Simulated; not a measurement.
# Ca2W2O8, a composed functional: a self-consistent calculation at fixed positions

Program: an electronic-structure code (development build), plane waves with its own PAW datasets. The cell matches entry 9009626 of the Crystallography Open Database, at 1.029 times its volume per atom.

## Input

Lengths are in Å, energies in eV and positions fractional. Keys for the starting density, mixing and convergence are left out.

```yaml
crystal:
  lattice:
    - [-2.64635953, 2.64635953, 5.74088756]
    - [2.64635953, -2.64635953, 5.74088756]
    - [2.64635953, 2.64635953, -5.74088756]
  atoms:
    - { symbol: Ca, position: [0.875, 0.625, 0.25] }
    - { symbol: Ca, position: [0.125, 0.375, 0.75] }
    - { symbol: W, position: [0.375, 0.125, 0.25] }
    - { symbol: W, position: [0.625, 0.875, 0.75] }
    - { symbol: O, position: [0.2192, 0.3613, 0.1593] }
    - { symbol: O, position: [0.8613, 0.202, 0.1421] }
    - { symbol: O, position: [0.702, 0.0599, 0.3407] }
    - { symbol: O, position: [0.5599, 0.7192, 0.3579] }
    - { symbol: O, position: [0.7808, 0.6387, 0.8407] }
    - { symbol: O, position: [0.1387, 0.798, 0.8579] }
    - { symbol: O, position: [0.298, 0.9401, 0.6593] }
    - { symbol: O, position: [0.4401, 0.2808, 0.6421] }
kpoints:
  mp_grid: { grid: [4, 4, 5], shift: [0.5, 0.5, 0.5] }
magnetization:
  spin_polarized: false
scf:
  occupations: { method: fermi_dirac }
  lower_state_search: "off"
hamiltonian:
  pseudopotentials: { kind: paw }
  xc: { exchange: r2scan, correlation: pbe }
basis:
  ecutwfc: 500
```

## Result

- Free energy: -28996.5026 eV per cell, -2416.3752 eV per atom (its zero depends on the PAW datasets)
- Energy extrapolated to zero smearing: -28996.5026 eV per cell
- Valence electrons: 96
- k-points at the start of the run: 40
- Spin: not polarised

Electrons near each atom are the smooth valence density's integral over a sphere (radii in Å: Ca 1.40, W 1.40, O 0.95). The spheres may overlap, only waves up to 11 Å⁻¹ are summed, and the values aren't ionic charges.

| Atom | Electrons |
|---|---|
| Ca 1 | 8.38 |
| Ca 2 | 8.38 |
| W 3 | 13.81 |
| W 4 | 13.81 |
| O 5 | 5.81 |
| O 6 | 5.81 |
| O 7 | 5.81 |
| O 8 | 5.81 |
| O 9 | 5.81 |
| O 10 | 5.81 |
| O 11 | 5.81 |
| O 12 | 5.81 |

Long-wave Fourier components of the smooth valence density, as its integral over the cell times exp(-iG·r), in electrons:

| h k l | d, Å | Re | Im |
|---|---|---|---|
| 0 1 0 | 4.807 | 8.12 | 0.00 |
| 0 1 -1 | 4.807 | 8.12 | 0.00 |
| 1 0 0 | 4.807 | -8.12 | 0.00 |
| 1 0 -1 | 4.807 | 8.12 | 0.00 |
| 0 2 -1 | 3.135 | 27.0 | 0.00 |
| 1 1 0 | 3.135 | -27.0 | 0.00 |
| 1 1 -2 | 3.135 | 27.0 | 0.00 |
| 2 0 -1 | 3.135 | -27.0 | 0.00 |
| 1 2 -2 | 3.101 | 8.86 | 0.00 |
| 1 2 -1 | 3.101 | -8.86 | 0.00 |
| 2 1 -2 | 3.101 | -8.86 | 0.00 |
| 2 1 -1 | 3.101 | -8.86 | 0.00 |
| 2 2 -2 | 2.870 | -5.14 | 0.00 |
| 1 -1 1 | 2.646 | -0.70 | 0.00 |

This state isn't known to be the ground state.
